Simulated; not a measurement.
# IrAsGa2S6In2Zn3, r2SCAN: a self-consistent calculation at fixed positions

Program: an electronic-structure code (development build), plane waves with its own PAW datasets. The cell is a stack of two films. It was generated, and needn't be a real material.

## Input

Lengths are in Å, energies in eV and positions fractional. Keys for the starting density, mixing and convergence are left out.

```yaml
crystal:
  lattice:
    - [4.155859, -0.045337, -0.006003]
    - [-2.117192, 3.676616, 0.019267]
    - [-0.030932, 0.096776, 21.603438]
  atoms:
    - { symbol: Ir, position: [0.909049, 0.716931, 0.127323] }
    - { symbol: As, position: [0.228424, 0.36168, 0.024889] }
    - { symbol: Ga, position: [0.22201, 0.393039, 0.170455] }
    - { symbol: Ga, position: [0.589783, 0.069501, 0.074557] }
    - { symbol: S, position: [0.01207, 0.944899, 0.819905] }
    - { symbol: In, position: [0.355189, 0.622943, 0.58976] }
    - { symbol: In, position: [0.656837, 0.281006, 0.870646] }
    - { symbol: S, position: [0.35861, 0.588823, 0.693567] }
    - { symbol: Zn, position: [0.017635, 0.945118, 0.407694] }
    - { symbol: S, position: [0.979946, 0.920415, 0.55577] }
    - { symbol: Zn, position: [0.369364, 0.612381, 0.264648] }
    - { symbol: S, position: [0.03728, 0.94782, 0.298886] }
    - { symbol: S, position: [0.3299, 0.587311, 0.429045] }
    - { symbol: S, position: [0.33877, 0.621073, 0.933794] }
    - { symbol: Zn, position: [0.011191, 0.951487, 0.727395] }
kpoints:
  mp_grid: { grid: [5, 5, 1], shift: [0.5, 0.0, 0.5] }
magnetization:
  spin_polarized: false
scf:
  occupations: { method: fermi_dirac, width: 0.0264 }
  lower_state_search: "off"
hamiltonian:
  pseudopotentials: { kind: paw }
  xc: r2scan
basis:
  ecutwfc: 500
```

## Result

- Free energy: -51033.1678 eV per cell, -3402.2112 eV per atom (its zero depends on the PAW datasets)
- Energy extrapolated to zero smearing: -51033.1588 eV per cell
- Valence electrons: 156
- k-points at the start of the run: 13
- Spin: not polarised

Electrons near each atom are the smooth valence density's integral over a sphere (radii in Å: Ir 1.40, As 1.40, Ga 1.40, S 1.32, In 1.40, Zn 1.40). The spheres may overlap, only waves up to 11 Å⁻¹ are summed, and the values aren't ionic charges.

| Atom | Electrons |
|---|---|
| Ir 1 | 15.99 |
| As 2 | 14.16 |
| Ga 3 | 12.21 |
| Ga 4 | 12.08 |
| S 5 | 5.60 |
| In 6 | 11.60 |
| In 7 | 11.32 |
| S 8 | 5.50 |
| Zn 9 | 11.18 |
| S 10 | 5.37 |
| Zn 11 | 11.18 |
| S 12 | 5.31 |
| S 13 | 5.29 |
| S 14 | 5.42 |
| Zn 15 | 11.54 |

Long-wave Fourier components of the smooth valence density, as its integral over the cell times exp(-iG·r), in electrons:

| h k l | d, Å | Re | Im |
|---|---|---|---|
| 0 0 1 | 21.603 | 22.5 | -14.9 |
| 0 0 2 | 10.801 | -0.12 | -21.8 |
| 0 0 3 | 7.201 | -5.58 | -15.5 |
| 0 0 4 | 5.401 | -16.8 | -6.68 |
| 0 0 5 | 4.321 | -2.30 | -5.24 |
| 0 1 0 | 3.653 | -4.79 | 12.1 |
| 1 -1 0 | 3.646 | 25.6 | 17.4 |
| 0 1 1 | 3.607 | -4.27 | -12.7 |
| 0 0 6 | 3.600 | -23.1 | -10.9 |
| 1 -1 -1 | 3.599 | -19.6 | 1.12 |
| 0 1 -1 | 3.597 | -14.1 | -33.4 |
| 1 -1 1 | 3.591 | -2.37 | -6.56 |
| 1 0 0 | 3.579 | 11.2 | -26.2 |
| 1 0 1 | 3.532 | -17.3 | 4.62 |

This state isn't known to be the ground state.
